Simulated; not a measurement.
# Ni, PBE: a self-consistent calculation at fixed positions

Program: an electronic-structure code (development build), plane waves with its own PAW datasets. The system is an isolated atom, molecule or cluster in a periodic box.

## Input

Lengths are in Å, energies in eV and positions fractional. Keys for the starting density, mixing and convergence are left out.

```yaml
crystal:
  lattice:
    - [6.099917, 0.0, 0.0]
    - [0.0, 6.997571, 0.0]
    - [0.0, 0.0, 8.418985]
  atoms:
    - { symbol: Ni, position: [0.206588, 0.987959, 0.269344] }
kpoints:
  mp_grid: { grid: [1, 1, 1], shift: [0.0, 0.0, 0.0] }
magnetization:
  spin_polarized: false
scf:
  occupations: { method: fermi_dirac }
  lower_state_search: "off"
hamiltonian:
  pseudopotentials: { kind: paw }
  xc: pbe
basis:
  ecutwfc: 420
```

## Result

- Free energy: -5834.8157 eV per cell, -5834.8157 eV per atom (its zero depends on the PAW datasets)
- Energy extrapolated to zero smearing: -5834.5793 eV per cell
- Valence electrons: 18
- k-points at the start of the run: 1
- Spin: not polarised

Electrons near each atom are the smooth valence density's integral over a sphere (radii in Å: Ni 1.38). The spheres may overlap, only waves up to 11 Å⁻¹ are summed, and the values aren't ionic charges.

| Atom | Electrons |
|---|---|
| Ni 1 | 16.79 |

Long-wave Fourier components of the smooth valence density, as its integral over the cell times exp(-iG·r), in electrons:

| h k l | d, Å | Re | Im |
|---|---|---|---|
| 0 0 1 | 8.419 | -2.09 | -17.1 |
| 0 1 0 | 6.998 | 16.8 | 1.27 |
| 1 0 0 | 6.100 | 4.45 | -15.9 |
| 0 1 1 | 5.381 | -0.74 | -16.2 |
| 0 1 -1 | 5.381 | -3.18 | 15.9 |
| 1 0 1 | 4.940 | -15.8 | -2.40 |
| 1 0 -1 | 4.940 | 14.7 | 6.12 |
| 1 1 0 | 4.598 | 5.35 | -14.7 |
| 1 -1 0 | 4.598 | 3.07 | -15.4 |
| 0 0 2 | 4.210 | -14.9 | 3.70 |
| 1 1 1 | 4.035 | -14.8 | -3.41 |
| 1 1 -1 | 4.035 | 13.5 | 6.86 |
| 1 -1 1 | 4.035 | -15.1 | -1.14 |
| 1 -1 -1 | 4.035 | 14.4 | 4.74 |

This state isn't known to be the ground state.
